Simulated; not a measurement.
# Nb2Sb2S2, a composed functional: a self-consistent calculation at fixed positions

Program: an electronic-structure code (development build), plane waves with its own PAW datasets. The cell is a known structure type with other elements put in, at an estimated volume. It was generated, and needn't be a real material.

## Input

Lengths are in Å, energies in eV and positions fractional. Keys for the starting density, mixing and convergence are left out.

```yaml
crystal:
  lattice:
    - [0.0, 0.0, 5.017273]
    - [3.650663, 0.0, 0.0]
    - [1.825332, 6.307428, -2.508636]
  atoms:
    - { symbol: Nb, position: [0.6232, 0.8768, 0.2464] }
    - { symbol: Nb, position: [0.3768, 0.1232, 0.7536] }
    - { symbol: Sb, position: [0.235, 0.5, 0.0] }
    - { symbol: Sb, position: [0.765, 0.5, 0.0] }
    - { symbol: S, position: [0.212, 0.788, 0.424] }
    - { symbol: S, position: [0.788, 0.212, 0.576] }
kpoints:
  mp_grid: { grid: [4, 5, 3], shift: [0.0, 0.5, 0.0] }
magnetization:
  spin_polarized: false
scf:
  occupations: { method: fermi_dirac, width: 0.0334 }
  lower_state_search: "off"
hamiltonian:
  pseudopotentials: { kind: paw }
  xc:
    exchange: { pbe: { weight: 1.0, kappa: 1.01, mu: 0.2453 } }
    correlation: { pbe: { weight: 1.0, beta: 0.0564 } }
basis:
  ecutwfc: 420
```

## Result

- Free energy: -24001.9299 eV per cell, -4000.3217 eV per atom (its zero depends on the PAW datasets)
- Energy extrapolated to zero smearing: -24001.9234 eV per cell
- Valence electrons: 68
- k-points at the start of the run: 31
- Spin: not polarised

Electrons near each atom are the smooth valence density's integral over a sphere (radii in Å: Nb 1.40, Sb 1.40, S 1.32). The spheres may overlap, only waves up to 11 Å⁻¹ are summed, and the values aren't ionic charges.

| Atom | Electrons |
|---|---|
| Nb 1 | 11.35 |
| Nb 2 | 11.35 |
| Sb 3 | 13.73 |
| Sb 4 | 13.73 |
| S 5 | 5.29 |
| S 6 | 5.29 |

Long-wave Fourier components of the smooth valence density, as its integral over the cell times exp(-iG·r), in electrons:

| h k l | d, Å | Re | Im |
|---|---|---|---|
| 0 0 1 | 6.307 | 17.6 | 0.00 |
| 1 0 0 | 4.662 | -9.66 | 0.00 |
| 1 0 -1 | 4.662 | -9.66 | 0.00 |
| 0 1 0 | 3.507 | -7.13 | 0.00 |
| 0 1 1 | 3.507 | -7.13 | 0.00 |
| 1 0 1 | 3.223 | 7.63 | 0.00 |
| 1 0 -2 | 3.223 | 7.63 | 0.00 |
| 0 0 2 | 3.154 | 7.64 | 0.00 |
| 1 1 0 | 2.952 | -9.86 | 0.00 |
| 1 -1 -1 | 2.952 | -9.87 | 0.00 |
| 0 1 2 | 2.757 | -27.6 | 0.00 |
| 0 1 -1 | 2.757 | -27.6 | 0.00 |
| 1 1 1 | 2.674 | -5.57 | 0.00 |
| 1 1 -1 | 2.674 | -5.57 | 0.00 |

This state isn't known to be the ground state.
